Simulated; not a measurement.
# NaCl6YCs2, a composed functional: a self-consistent calculation at fixed positions

Program: an electronic-structure code (development build), plane waves with its own PAW datasets. The cell is a known structure type with other elements put in, then strained and with its atoms displaced. It was generated, and needn't be a real material.

## Input

Lengths are in Å, energies in eV and positions fractional. Keys for the starting density, mixing and convergence are left out.

```yaml
crystal:
  lattice:
    - [-0.058639, 5.54821, 5.640487]
    - [5.543263, -0.072014, 5.653862]
    - [5.53081, 5.549132, -0.059561]
  atoms:
    - { symbol: Na, position: [0.488622, 0.520614, 0.484003] }
    - { symbol: Cl, position: [0.737659, 0.247022, 0.257377] }
    - { symbol: Cl, position: [0.230648, 0.744313, 0.24134] }
    - { symbol: Cl, position: [0.271688, 0.760704, 0.726341] }
    - { symbol: Cl, position: [0.773962, 0.272555, 0.73268] }
    - { symbol: Cl, position: [0.251543, 0.257883, 0.741164] }
    - { symbol: Cl, position: [0.804775, 0.762497, 0.231514] }
    - { symbol: "Y", position: [0.976693, 0.036616, 0.989332] }
    - { symbol: Cs, position: [0.259394, 0.252833, 0.236558] }
    - { symbol: Cs, position: [0.737559, 0.754882, 0.742809] }
kpoints:
  mp_grid: { grid: [3, 3, 3], shift: [0.0, 0.5, 0.0] }
magnetization:
  spin_polarized: false
scf:
  occupations: { method: fermi_dirac }
  lower_state_search: "off"
hamiltonian:
  pseudopotentials: { kind: paw }
  xc: { exchange: r2scan, correlation: pbesol }
basis:
  ecutwfc: 500
```

## Result

- Free energy: -23292.6565 eV per cell, -2329.2657 eV per atom (its zero depends on the PAW datasets)
- Energy extrapolated to zero smearing: -23292.6565 eV per cell
- Valence electrons: 80
- k-points at the start of the run: 14
- Spin: not polarised

Electrons near each atom are the smooth valence density's integral over a sphere (radii in Å: Na 1.40, Cl 1.28, Y 1.40, Cs 1.40). The spheres may overlap, only waves up to 11 Å⁻¹ are summed, and the values aren't ionic charges.

| Atom | Electrons |
|---|---|
| Na 1 | 8.20 |
| Cl 2 | 6.26 |
| Cl 3 | 6.24 |
| Cl 4 | 6.23 |
| Cl 5 | 6.27 |
| Cl 6 | 6.24 |
| Cl 7 | 6.27 |
| Y 8 | 8.65 |
| Cs 9 | 6.67 |
| Cs 10 | 6.67 |

Long-wave Fourier components of the smooth valence density, as its integral over the cell times exp(-iG·r), in electrons:

| h k l | d, Å | Re | Im |
|---|---|---|---|
| 0 1 0 | 6.514 | 0.19 | -0.80 |
| 1 0 0 | 6.494 | 2.02 | 0.16 |
| 0 0 1 | 6.494 | -0.26 | -0.23 |
| 1 1 1 | 6.403 | 6.13 | -0.75 |
| 1 1 0 | 5.676 | 15.5 | 0.44 |
| 1 0 1 | 5.584 | 15.1 | 0.58 |
| 0 1 1 | 5.566 | 15.3 | -1.82 |
| 0 1 -1 | 4.007 | 13.1 | -2.41 |
| 1 0 -1 | 3.991 | 13.9 | 2.21 |
| 1 -1 0 | 3.968 | 12.6 | 2.88 |
| 1 2 1 | 3.958 | 13.2 | -0.04 |
| 2 1 1 | 3.955 | 14.6 | 4.98 |
| 1 1 2 | 3.917 | 13.2 | 0.38 |
| 1 1 -1 | 3.428 | -7.52 | 1.42 |

This state isn't known to be the ground state.
